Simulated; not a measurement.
# LaP, r2SCAN: a self-consistent calculation at fixed positions

Program: an electronic-structure code (development build), plane waves with its own PAW datasets. The cell is a known structure type with other elements put in, at an estimated volume. It was generated, and needn't be a real material.

## Input

Lengths are in Å, energies in eV and positions fractional. Keys for the starting density, mixing and convergence are left out.

```yaml
crystal:
  lattice:
    - [0.0, 2.974398, 2.974398]
    - [2.974398, 0.0, 2.974398]
    - [2.974398, 2.974398, 0.0]
  atoms:
    - { symbol: La, position: [0.5, 0.5, 0.5] }
    - { symbol: P, position: [0.0, 0.0, 0.0] }
kpoints:
  mp_grid: { grid: [5, 5, 5], shift: [0.0, 0.0, 0.0] }
magnetization:
  spin_polarized: false
scf:
  occupations: { method: fermi_dirac }
  lower_state_search: "off"
hamiltonian:
  pseudopotentials: { kind: paw }
  xc: r2scan
basis:
  ecutwfc: 500
```

## Result

- Free energy: -7027.4212 eV per cell, -3513.7106 eV per atom (its zero depends on the PAW datasets)
- Energy extrapolated to zero smearing: -7027.4129 eV per cell
- Valence electrons: 16
- k-points at the start of the run: 10
- Spin: not polarised

Electrons near each atom are the smooth valence density's integral over a sphere (radii in Å: La 1.40, P 1.39). The spheres may overlap, only waves up to 11 Å⁻¹ are summed, and the values aren't ionic charges.

| Atom | Electrons |
|---|---|
| La 1 | 8.20 |
| P 2 | 4.63 |

Long-wave Fourier components of the smooth valence density, as its integral over the cell times exp(-iG·r), in electrons:

| h k l | d, Å | Re | Im |
|---|---|---|---|
| 0 1 0 | 3.434 | -2.47 | 0.00 |
| 1 0 0 | 3.434 | -2.47 | 0.00 |
| 0 0 1 | 3.434 | -2.47 | 0.00 |
| 1 1 1 | 3.434 | -2.47 | 0.00 |
| 0 1 1 | 2.974 | 5.77 | 0.00 |
| 1 0 1 | 2.974 | 5.77 | 0.00 |
| 1 1 0 | 2.974 | 5.77 | 0.00 |
| 0 1 -1 | 2.103 | 2.11 | 0.00 |
| 1 0 -1 | 2.103 | 2.11 | 0.00 |
| 1 1 2 | 2.103 | 2.11 | 0.00 |
| 1 2 1 | 2.103 | 2.11 | 0.00 |
| 1 -1 0 | 2.103 | 2.11 | 0.00 |
| 2 1 1 | 2.103 | 2.11 | 0.00 |
| 1 1 -1 | 1.794 | -0.89 | 0.00 |

This state isn't known to be the ground state.
